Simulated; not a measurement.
# Zr4Ge4Te16, a composed functional: a self-consistent calculation at fixed positions

Program: an electronic-structure code (development build), plane waves with its own PAW datasets. The cell is disordered. It was generated, and needn't be a real material.

## Input

Lengths are in Å, energies in eV and positions fractional. Keys for the starting density, mixing and convergence are left out.

```yaml
crystal:
  lattice:
    - [9.209286, 1.053991, -0.692995]
    - [-0.107505, 8.926175, 0.680074]
    - [-0.490971, -0.96916, 9.356998]
  atoms:
    - { symbol: Zr, position: [0.12465, 0.392484, 0.788672] }
    - { symbol: Zr, position: [0.889788, 0.371168, 0.442581] }
    - { symbol: Zr, position: [0.032721, 0.870421, 0.983116] }
    - { symbol: Zr, position: [0.936758, 0.747238, 0.588876] }
    - { symbol: Ge, position: [0.970007, 0.023784, 0.333907] }
    - { symbol: Ge, position: [0.666187, 0.119252, 0.500881] }
    - { symbol: Ge, position: [0.955628, 0.098583, 0.670174] }
    - { symbol: Ge, position: [0.354046, 0.214821, 0.458682] }
    - { symbol: Te, position: [0.212065, 0.533661, 0.458278] }
    - { symbol: Te, position: [0.299854, 0.789703, 0.270176] }
    - { symbol: Te, position: [0.227825, 0.945862, 0.564895] }
    - { symbol: Te, position: [0.772115, 0.535655, 0.797576] }
    - { symbol: Te, position: [0.535444, 0.304858, 0.734315] }
    - { symbol: Te, position: [0.482493, 0.68834, 0.627097] }
    - { symbol: Te, position: [0.734252, 0.498072, 0.118358] }
    - { symbol: Te, position: [0.428939, 0.367857, 0.03632] }
    - { symbol: Te, position: [0.51974, 0.493396, 0.348893] }
    - { symbol: Te, position: [0.255323, 0.121148, 0.152059] }
    - { symbol: Te, position: [0.364415, 0.701033, 0.926753] }
    - { symbol: Te, position: [0.674459, 0.823434, 0.989952] }
    - { symbol: Te, position: [0.079592, 0.443109, 0.142809] }
    - { symbol: Te, position: [0.665294, 0.119905, 0.179297] }
    - { symbol: Te, position: [0.841349, 0.215952, 0.939194] }
    - { symbol: Te, position: [0.392198, 0.043014, 0.866017] }
kpoints:
  mp_grid: { grid: [2, 2, 2], shift: [0.0, 0.0, 0.5] }
magnetization:
  spin_polarized: false
scf:
  occupations: { method: gaussian, width: 0.0425 }
  lower_state_search: "off"
hamiltonian:
  pseudopotentials: { kind: paw }
  xc:
    exchange: { pbe: { weight: 1.0, kappa: 0.61, mu: 0.1795 } }
    correlation: pbe
basis:
  ecutwfc: 420
```

## Result

- Free energy: -144748.9652 eV per cell, -6031.2069 eV per atom (its zero depends on the PAW datasets)
- Energy extrapolated to zero smearing: -144748.9525 eV per cell
- Valence electrons: 360
- k-points at the start of the run: 4
- Spin: not polarised

Electrons near each atom are the smooth valence density's integral over a sphere (radii in Å: Zr 1.40, Ge 1.40, Te 1.40). The spheres may overlap, only waves up to 11 Å⁻¹ are summed, and the values aren't ionic charges.

| Atom | Electrons |
|---|---|
| Zr 1 | 9.63 |
| Zr 2 | 9.65 |
| Zr 3 | 9.60 |
| Zr 4 | 9.63 |
| Ge 5 | 12.48 |
| Ge 6 | 12.51 |
| Ge 7 | 12.60 |
| Ge 8 | 12.50 |
| Te 9 | 13.98 |
| Te 10 | 13.94 |
| Te 11 | 13.97 |
| Te 12 | 13.97 |
| Te 13 | 13.97 |
| Te 14 | 13.94 |
| Te 15 | 13.98 |
| Te 16 | 13.97 |
| Te 17 | 13.96 |
| Te 18 | 13.95 |
| Te 19 | 13.95 |
| Te 20 | 13.95 |
| Te 21 | 13.95 |
| Te 22 | 13.96 |
| Te 23 | 13.97 |
| Te 24 | 13.94 |

Long-wave Fourier components of the smooth valence density, as its integral over the cell times exp(-iG·r), in electrons:

| h k l | d, Å | Re | Im |
|---|---|---|---|
| 0 0 1 | 9.330 | 10.6 | -1.18 |
| 1 0 0 | 9.168 | -23.3 | -12.4 |
| 0 1 0 | 8.911 | -6.55 | -30.4 |
| 1 0 -1 | 7.033 | 2.69 | 23.0 |
| 1 1 0 | 6.708 | 34.7 | -11.8 |
| 0 1 -1 | 6.488 | 3.62 | -2.11 |
| 0 1 1 | 6.401 | -15.7 | 2.43 |
| 1 0 1 | 6.136 | -23.2 | 16.3 |
| 1 -1 0 | 6.113 | -4.62 | -8.35 |
| 1 1 -1 | 5.753 | -35.2 | -7.85 |
| 1 -1 -1 | 5.314 | -5.76 | -3.45 |
| 1 1 1 | 5.184 | -9.15 | -19.7 |
| 1 -1 1 | 4.933 | 4.49 | 2.45 |
| 0 0 2 | 4.665 | 25.7 | -5.23 |

This state isn't known to be the ground state.
